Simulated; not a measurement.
# ThAu2In, r2SCAN: a self-consistent calculation at fixed positions

Program: an electronic-structure code (development build), plane waves with its own PAW datasets. The cell is disordered. It was generated, and needn't be a real material.

## Input

Lengths are in Å, energies in eV and positions fractional. Keys for the starting density, mixing and convergence are left out.

```yaml
crystal:
  lattice:
    - [5.134036, -0.866283, -0.478757]
    - [1.077481, 4.798364, 1.538693]
    - [0.837004, -0.116977, 3.817868]
  atoms:
    - { symbol: Th, position: [0.20885, 0.255034, 0.701987] }
    - { symbol: Au, position: [0.902913, 0.768504, 0.668408] }
    - { symbol: Au, position: [0.745834, 0.35782, 0.259167] }
    - { symbol: In, position: [0.565663, 0.869464, 0.192371] }
kpoints:
  mp_grid: { grid: [4, 4, 5], shift: [0.5, 0.5, 0.5] }
magnetization:
  spin_polarized: false
scf:
  occupations: { method: gaussian, width: 0.016 }
  lower_state_search: "off"
hamiltonian:
  pseudopotentials: { kind: paw }
  xc: r2scan
basis:
  ecutwfc: 500
```

## Result

- Free energy: -45184.4480 eV per cell, -11296.1120 eV per atom (its zero depends on the PAW datasets)
- Energy extrapolated to zero smearing: -45184.4477 eV per cell
- Valence electrons: 63
- k-points at the start of the run: 40
- Spin: not polarised

Electrons near each atom are the smooth valence density's integral over a sphere (radii in Å: Th 1.40, Au 1.40, In 1.40). The spheres may overlap, only waves up to 11 Å⁻¹ are summed, and the values aren't ionic charges.

| Atom | Electrons |
|---|---|
| Th 1 | 8.46 |
| Au 2 | 18.00 |
| Au 3 | 17.99 |
| In 4 | 11.63 |

Long-wave Fourier components of the smooth valence density, as its integral over the cell times exp(-iG·r), in electrons:

| h k l | d, Å | Re | Im |
|---|---|---|---|
| 1 0 0 | 5.186 | 5.06 | 21.8 |
| 0 1 0 | 4.901 | -1.19 | 3.47 |
| 0 0 1 | 3.691 | -5.96 | -4.97 |
| 1 -1 0 | 3.591 | 0.61 | -9.20 |
| 1 1 0 | 3.534 | -8.46 | -0.91 |
| 0 1 1 | 3.514 | -9.40 | 1.87 |
| 1 0 1 | 3.201 | 5.09 | 15.2 |
| 1 1 1 | 3.066 | -17.6 | -17.0 |
| 1 0 -1 | 2.844 | -18.3 | -17.1 |
| 1 -1 -1 | 2.774 | -10.2 | -13.1 |
| 2 0 0 | 2.593 | -4.36 | 2.78 |
| 0 1 -1 | 2.590 | 11.0 | -4.98 |
| 0 2 0 | 2.450 | -14.0 | 17.7 |
| 0 2 1 | 2.412 | 17.7 | -7.08 |

This state isn't known to be the ground state.
